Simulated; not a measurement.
# Be3Ga7, r2SCAN: a self-consistent calculation at fixed positions

Program: an electronic-structure code (development build), plane waves with its own PAW datasets. The cell is a known structure type with other elements put in, at an estimated volume. It was generated, and needn't be a real material.

## Input

Lengths are in Å, energies in eV and positions fractional. Keys for the starting density, mixing and convergence are left out.

```yaml
crystal:
  lattice:
    - [3.732136, 0.0, 0.0]
    - [1.866068, -10.642926, 0.0]
    - [0.0, 0.0, -3.80447]
  atoms:
    - { symbol: Be, position: [0.0, 0.0, 0.0] }
    - { symbol: Be, position: [0.1833, 0.6334, 0.0] }
    - { symbol: Be, position: [0.8167, 0.3666, 0.0] }
    - { symbol: Ga, position: [0.5, 0.0, 0.5] }
    - { symbol: Ga, position: [0.4047, 0.1906, 0.0] }
    - { symbol: Ga, position: [0.5953, 0.8094, 0.0] }
    - { symbol: Ga, position: [0.0969, 0.8062, 0.5] }
    - { symbol: Ga, position: [0.9031, 0.1938, 0.5] }
    - { symbol: Ga, position: [0.2869, 0.4262, 0.5] }
    - { symbol: Ga, position: [0.7131, 0.5738, 0.5] }
kpoints:
  mp_grid: { grid: [5, 2, 5], shift: [0.5, 0.0, 0.0] }
magnetization:
  spin_polarized: false
scf:
  occupations: { method: fermi_dirac }
  lower_state_search: "off"
hamiltonian:
  pseudopotentials: { kind: paw }
  xc: r2scan
basis:
  ecutwfc: 500
```

## Result

- Free energy: -26808.0219 eV per cell, -2680.8022 eV per atom (its zero depends on the PAW datasets)
- Energy extrapolated to zero smearing: -26807.9562 eV per cell
- Valence electrons: 97
- k-points at the start of the run: 18
- Spin: not polarised

Electrons near each atom are the smooth valence density's integral over a sphere (radii in Å: Be 1.31, Ga 1.40). The spheres may overlap, only waves up to 11 Å⁻¹ are summed, and the values aren't ionic charges.

| Atom | Electrons |
|---|---|
| Be 1 | 1.58 |
| Be 2 | 1.52 |
| Be 3 | 1.52 |
| Ga 4 | 12.08 |
| Ga 5 | 12.16 |
| Ga 6 | 12.16 |
| Ga 7 | 12.15 |
| Ga 8 | 12.15 |
| Ga 9 | 12.11 |
| Ga 10 | 12.11 |

Long-wave Fourier components of the smooth valence density, as its integral over the cell times exp(-iG·r), in electrons:

| h k l | d, Å | Re | Im |
|---|---|---|---|
| 0 1 0 | 10.643 | 7.30 | 0.00 |
| 0 2 0 | 5.322 | -7.92 | 0.00 |
| 0 0 1 | 3.804 | -27.9 | 0.00 |
| 1 0 0 | 3.676 | -13.2 | 0.00 |
| 1 1 0 | 3.676 | -13.2 | 0.00 |
| 0 1 1 | 3.583 | 7.98 | 0.00 |
| 0 1 -1 | 3.583 | 7.98 | 0.00 |
| 0 3 0 | 3.548 | -26.7 | 0.00 |
| 1 2 0 | 3.303 | 1.53 | 0.00 |
| 1 -1 0 | 3.303 | 1.54 | 0.00 |
| 0 2 1 | 3.095 | -19.5 | 0.00 |
| 0 2 -1 | 3.095 | -19.5 | 0.00 |
| 1 3 0 | 2.806 | -23.9 | 0.00 |
| 1 -2 0 | 2.806 | -23.9 | 0.00 |

This state isn't known to be the ground state.
